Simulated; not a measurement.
# BCaF4Li2, PBE: a self-consistent calculation at fixed positions

Program: an electronic-structure code (development build), plane waves with its own PAW datasets. The cell is a known structure type with other elements put in, at an estimated volume. It was generated, and needn't be a real material.

## Input

Lengths are in Å, energies in eV and positions fractional. Keys for the starting density, mixing and convergence are left out.

```yaml
crystal:
  lattice:
    - [-2.5846, 2.5846, 3.32152]
    - [2.5846, -2.5846, 3.32152]
    - [2.5846, 2.5846, -3.32152]
  atoms:
    - { symbol: B, position: [0.0, 0.0, 0.0] }
    - { symbol: Ca, position: [0.5, 0.5, 0.0] }
    - { symbol: F, position: [0.331, 0.331, 0.378] }
    - { symbol: F, position: [0.669, 0.047, 0.0] }
    - { symbol: F, position: [0.953, 0.953, 0.622] }
    - { symbol: F, position: [0.047, 0.669, 0.0] }
    - { symbol: Li, position: [0.75, 0.25, 0.5] }
    - { symbol: Li, position: [0.25, 0.75, 0.5] }
kpoints:
  mp_grid: { grid: [5, 5, 5], shift: [0.0, 0.0, 0.0] }
magnetization:
  spin_polarized: false
scf:
  occupations: { method: methfessel_paxton, width: 0.1952 }
  lower_state_search: "off"
hamiltonian:
  pseudopotentials: { kind: paw }
  xc: pbe
basis:
  ecutwfc: 420
```

## Result

- Free energy: -5615.6888 eV per cell, -701.9611 eV per atom (its zero depends on the PAW datasets)
- Energy extrapolated to zero smearing: -5615.6895 eV per cell
- Valence electrons: 47
- k-points at the start of the run: 18
- Spin: not polarised

Electrons near each atom are the smooth valence density's integral over a sphere (radii in Å: B 1.15, Ca 1.40, F 0.96, Li 1.40). The spheres may overlap, only waves up to 11 Å⁻¹ are summed, and the values aren't ionic charges.

| Atom | Electrons |
|---|---|
| B 1 | 3.00 |
| Ca 2 | 8.56 |
| F 3 | 6.74 |
| F 4 | 6.74 |
| F 5 | 6.74 |
| F 6 | 6.74 |
| Li 7 | 3.30 |
| Li 8 | 3.30 |

Long-wave Fourier components of the smooth valence density, as its integral over the cell times exp(-iG·r), in electrons:

| h k l | d, Å | Re | Im |
|---|---|---|---|
| 0 1 0 | 4.080 | 0.48 | 0.00 |
| 0 1 -1 | 4.080 | 0.48 | 0.00 |
| 1 0 0 | 4.080 | 0.48 | 0.00 |
| 1 0 -1 | 4.080 | 0.48 | 0.00 |
| 0 0 1 | 3.655 | 7.13 | 0.00 |
| 1 -1 0 | 3.655 | 7.13 | 0.00 |
| 1 1 -1 | 3.321 | -1.16 | 0.00 |
| 1 -1 1 | 2.585 | -5.11 | 0.00 |
| 1 -1 -1 | 2.585 | -5.11 | 0.00 |
| 0 2 -1 | 2.458 | 8.17 | -16.1 |
| 1 1 0 | 2.458 | 8.17 | 16.1 |
| 1 1 -2 | 2.458 | 8.17 | 16.1 |
| 2 0 -1 | 2.458 | 8.17 | -16.1 |
| 0 1 1 | 2.183 | -6.47 | 8.68 |

This state isn't known to be the ground state.
